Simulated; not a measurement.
# Ti2Pr2S4O2, r2SCAN: a self-consistent calculation at fixed positions

Program: an electronic-structure code (development build), plane waves with its own PAW datasets. The cell is a known structure type with other elements put in, at an estimated volume. It was generated, and needn't be a real material.

## Input

Lengths are in Å, energies in eV and positions fractional. Keys for the starting density, mixing and convergence are left out.

```yaml
crystal:
  lattice:
    - [0.0, 0.0, 3.77985548]
    - [0.0099116, -8.11601273, 0.0]
    - [5.87852803, 0.0, 1.88992825]
  atoms:
    - { symbol: Ti, position: [0.5, 0.5, 0.0] }
    - { symbol: Ti, position: [0.0, 0.0, 0.0] }
    - { symbol: Pr, position: [0.26555, 0.79203, 0.4689] }
    - { symbol: Pr, position: [0.73445, 0.20797, 0.5311] }
    - { symbol: S, position: [0.5426, 0.8019, 0.9148] }
    - { symbol: S, position: [0.4574, 0.1981, 0.0852] }
    - { symbol: O, position: [0.8348, 0.9404, 0.3304] }
    - { symbol: O, position: [0.1652, 0.0596, 0.6696] }
    - { symbol: S, position: [0.865, 0.5299, 0.27] }
    - { symbol: S, position: [0.135, 0.4701, 0.73] }
kpoints:
  mp_grid: { grid: [5, 3, 3], shift: [0.0, 0.0, 0.5] }
magnetization:
  spin_polarized: false
scf:
  occupations: { method: fermi_dirac, width: 0.0377 }
  lower_state_search: standard
hamiltonian:
  pseudopotentials: { kind: paw }
  xc: r2scan
basis:
  ecutwfc: 500
```

## Result

- Free energy: -23683.1632 eV per cell, -2368.3163 eV per atom (its zero depends on the PAW datasets)
- Energy extrapolated to zero smearing: -23683.0771 eV per cell
- Valence electrons: 86
- k-points at the start of the run: 23
- Spin: not polarised

Electrons near each atom are the smooth valence density's integral over a sphere (radii in Å: Ti 1.40, Pr 1.40, S 1.32, O 0.95). The spheres may overlap, only waves up to 11 Å⁻¹ are summed, and the values aren't ionic charges.

| Atom | Electrons |
|---|---|
| Ti 1 | 10.88 |
| Ti 2 | 11.08 |
| Pr 3 | 10.34 |
| Pr 4 | 10.34 |
| S 5 | 5.45 |
| S 6 | 5.45 |
| O 7 | 5.73 |
| O 8 | 5.73 |
| S 9 | 5.43 |
| S 10 | 5.43 |

Long-wave Fourier components of the smooth valence density, as its integral over the cell times exp(-iG·r), in electrons:

| h k l | d, Å | Re | Im |
|---|---|---|---|
| 0 1 0 | 8.116 | 9.47 | 0.00 |
| 0 0 1 | 5.878 | 2.50 | 0.00 |
| 0 1 1 | 4.764 | -1.71 | 0.00 |
| 0 1 -1 | 4.758 | -10.1 | 0.00 |
| 0 2 0 | 4.058 | 12.7 | 0.00 |
| 1 0 0 | 3.599 | 1.66 | 0.00 |
| 1 0 1 | 3.599 | 1.66 | 0.00 |
| 0 2 1 | 3.341 | 20.6 | 0.00 |
| 0 2 -1 | 3.338 | 15.3 | 0.00 |
| 1 1 1 | 3.290 | 7.02 | 0.00 |
| 1 -1 0 | 3.290 | 7.02 | 0.00 |
| 1 1 0 | 3.289 | 20.4 | 0.00 |
| 1 -1 1 | 3.289 | 20.4 | 0.00 |
| 0 0 2 | 2.939 | 17.0 | 0.00 |

This state isn't known to be the ground state.
